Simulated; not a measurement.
# ErRh, PBE: a self-consistent calculation at fixed positions

Program: an electronic-structure code (development build), plane waves with its own PAW datasets. The cell is a known structure type with other elements put in, at an estimated volume. It was generated, and needn't be a real material.

## Input

Lengths are in Å, energies in eV and positions fractional. Keys for the starting density, mixing and convergence are left out.

```yaml
crystal:
  lattice:
    - [0.0, 2.724934, 2.724934]
    - [2.724934, 0.0, 2.724934]
    - [2.724934, 2.724934, 0.0]
  atoms:
    - { symbol: Er, position: [0.0, 0.0, 0.0] }
    - { symbol: Rh, position: [0.5, 0.5, 0.5] }
kpoints:
  mp_grid: { grid: [6, 6, 6], shift: [0.0, 0.0, 0.0] }
magnetization:
  spin_polarized: false
scf:
  occupations: { method: methfessel_paxton, width: 0.1863 }
  lower_state_search: "off"
hamiltonian:
  pseudopotentials: { kind: paw }
  xc: pbe
basis:
  ecutwfc: 420
```

## Result

- Free energy: -18489.1190 eV per cell, -9244.5595 eV per atom (its zero depends on the PAW datasets)
- Energy extrapolated to zero smearing: -18489.1068 eV per cell
- Valence electrons: 39
- k-points at the start of the run: 16
- Spin: not polarised

Electrons near each atom are the smooth valence density's integral over a sphere (radii in Å: Er 1.40, Rh 1.40). The spheres may overlap, only waves up to 11 Å⁻¹ are summed, and the values aren't ionic charges.

| Atom | Electrons |
|---|---|
| Er 1 | 20.27 |
| Rh 2 | 16.38 |

Long-wave Fourier components of the smooth valence density, as the integral over the cell of the density times exp(-iG·r), in electrons:

| h k l | d, Å | Re | Im |
|---|---|---|---|
| 1 1 1 | 3.147 | 3.80 | 0.00 |
| 0 0 1 | 3.147 | 3.80 | 0.00 |
| 0 1 0 | 3.147 | 3.80 | 0.00 |
| 1 0 0 | 3.147 | 3.80 | 0.00 |
| 0 1 1 | 2.725 | 23.4 | 0.00 |
| 1 0 1 | 2.725 | 23.4 | 0.00 |
| 1 1 0 | 2.725 | 23.4 | 0.00 |
| 0 1 -1 | 1.927 | 16.1 | 0.00 |
| 1 0 -1 | 1.927 | 16.1 | 0.00 |
| 1 1 2 | 1.927 | 16.1 | 0.00 |
| 1 2 1 | 1.927 | 16.1 | 0.00 |
| 1 -1 0 | 1.927 | 16.1 | 0.00 |
| 2 1 1 | 1.927 | 16.1 | 0.00 |
| 0 1 2 | 1.643 | 3.14 | 0.00 |

This state isn't known to be the ground state. Spin polarisation was switched off, and a magnetic state may lie much lower.
